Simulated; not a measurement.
# Pb2Br2F2, PBE: a self-consistent calculation at fixed positions

Program: an electronic-structure code (development build), plane waves with its own PAW datasets. The cell is a crystal's, with a point defect. It was generated, and needn't be a real material.

## Input

Lengths are in Å, energies in eV and positions fractional. Keys for the starting density, mixing and convergence are left out.

```yaml
crystal:
  lattice:
    - [4.034432, 0.041799, 0.151282]
    - [0.041799, 4.085545, -0.060641]
    - [0.274696, -0.11011, 7.640588]
  atoms:
    - { symbol: Pb, position: [0.98233, 0.49514, 0.200716] }
    - { symbol: Pb, position: [0.505889, 0.011202, 0.803021] }
    - { symbol: Br, position: [0.996331, 0.492712, 0.648784] }
    - { symbol: F, position: [0.519828, 0.009409, 0.360508] }
    - { symbol: Br, position: [0.506534, 0.490914, 0.994296] }
    - { symbol: F, position: [0.007836, 0.994505, 0.999916] }
kpoints:
  mp_grid: { grid: [5, 5, 3], shift: [0.5, 0.5, 0.0] }
magnetization:
  spin_polarized: false
scf:
  occupations: { method: fermi_dirac }
  lower_state_search: "off"
hamiltonian:
  pseudopotentials: { kind: paw }
  xc: pbe
basis:
  ecutwfc: 420
```

## Result

- Free energy: -30995.6461 eV per cell, -5165.9410 eV per atom (its zero depends on the PAW datasets)
- Energy extrapolated to zero smearing: -30995.6461 eV per cell
- Valence electrons: 56
- k-points at the start of the run: 38
- Spin: not polarised

Electrons near each atom are the smooth valence density's integral over a sphere (radii in Å: Pb 1.40, Br 1.40, F 0.96). The spheres may overlap, only waves up to 11 Å⁻¹ are summed, and the values aren't ionic charges.

| Atom | Electrons |
|---|---|
| Pb 1 | 11.92 |
| Pb 2 | 12.08 |
| Br 3 | 6.10 |
| F 4 | 6.60 |
| Br 5 | 6.57 |
| F 6 | 6.71 |

Long-wave Fourier components of the smooth valence density, as the integral over the cell of the density times exp(-iG·r), in electrons:

| h k l | d, Å | Re | Im |
|---|---|---|---|
| 0 0 1 | 7.622 | 12.5 | -0.17 |
| 0 1 0 | 4.083 | 3.78 | -1.56 |
| 1 0 0 | 4.026 | -0.12 | 2.15 |
| 0 0 2 | 3.811 | -6.85 | 2.85 |
| 1 0 1 | 3.673 | 4.59 | -9.38 |
| 0 1 -1 | 3.646 | 0.54 | -8.77 |
| 0 1 1 | 3.555 | 0.93 | 8.67 |
| 1 0 -1 | 3.456 | 2.62 | 8.38 |
| 1 1 0 | 2.899 | -14.2 | 0.53 |
| 1 0 2 | 2.876 | 2.42 | -17.7 |
| 1 -1 0 | 2.836 | -14.1 | -1.08 |
| 0 1 -2 | 2.829 | 2.38 | -15.2 |
| 0 1 2 | 2.745 | 3.17 | 16.0 |
| 1 1 1 | 2.739 | 7.38 | 1.58 |

This state isn't known to be the ground state.
